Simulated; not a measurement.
# Sb2Te3, HSE06: a self-consistent calculation at fixed positions

Program: an electronic-structure code (development build), plane waves with its own PAW datasets. The cell is strained, with displaced atoms. It was generated, and needn't be a real material.

## Input

Lengths are in Å, energies in eV and positions fractional. Keys for the starting density, mixing and convergence are left out.

```yaml
crystal:
  lattice:
    - [2.179444, 3.821933, -0.087785]
    - [-2.102552, 3.777539, 0.001884]
    - [-0.239135, -2.651243, 10.248104]
  atoms:
    - { symbol: Sb, position: [0.442045, 0.377863, 0.189785] }
    - { symbol: Sb, position: [0.563542, 0.563934, 0.795256] }
    - { symbol: Te, position: [0.816668, 0.761261, 0.333762] }
    - { symbol: Te, position: [0.200179, 0.200546, 0.65726] }
    - { symbol: Te, position: [0.0622, 0.907447, 0.995379] }
kpoints:
  mp_grid: { grid: [3, 3, 1], shift: [0, 0, 0] }
magnetization:
  spin_polarized: false
scf:
  occupations: { method: fermi_dirac }
hamiltonian:
  pseudopotentials: { kind: paw }
  xc: hse06
basis:
  ecutwfc: 420
```

## Result

The hybrid ran on the mesh above. Its free energy and density were then corrected to a 5×5×2 mesh, by adding the change that a PBE run showed between the two meshes.

- Free energy: -33930.5384 eV per cell, -6786.1077 eV per atom (its zero depends on the PAW datasets)
- Valence electrons: 78
- k-points at the start of the run: 5
- Spin: not polarised

Electrons near each atom are the smooth valence density's integral over a sphere (radii in Å: Sb 1.40, Te 1.40). The spheres may overlap, only waves up to 11 Å⁻¹ are summed, and the values aren't ionic charges.

| Atom | Electrons |
|---|---|
| Sb 1 | 12.94 |
| Sb 2 | 12.95 |
| Te 3 | 14.10 |
| Te 4 | 14.12 |
| Te 5 | 14.10 |

Long-wave Fourier components of the smooth valence density, as the integral over the cell of the density times exp(-iG·r), in electrons:

| h k l | d, Å | Re | Im |
|---|---|---|---|
| 0 0 1 | 10.211 | 8.41 | 0.42 |
| 0 0 2 | 5.105 | -17.3 | -1.65 |
| 1 1 -1 | 3.780 | -1.26 | 0.35 |
| 1 0 0 | 3.711 | -0.90 | -4.26 |
| 1 0 -1 | 3.692 | -10.4 | -2.79 |
| 0 1 0 | 3.681 | -3.41 | 3.41 |
| 1 1 0 | 3.668 | 3.49 | 2.70 |
| 0 1 -1 | 3.573 | -5.93 | 4.49 |
| 1 1 -2 | 3.433 | 9.65 | 0.24 |
| 0 0 3 | 3.404 | 14.8 | 0.37 |
| 0 1 1 | 3.362 | 8.59 | 4.66 |
| 1 0 1 | 3.313 | 9.42 | -4.26 |
| 1 0 -2 | 3.275 | 40.6 | -7.93 |
| 1 1 1 | 3.197 | 44.8 | 7.59 |

This state isn't known to be the ground state.
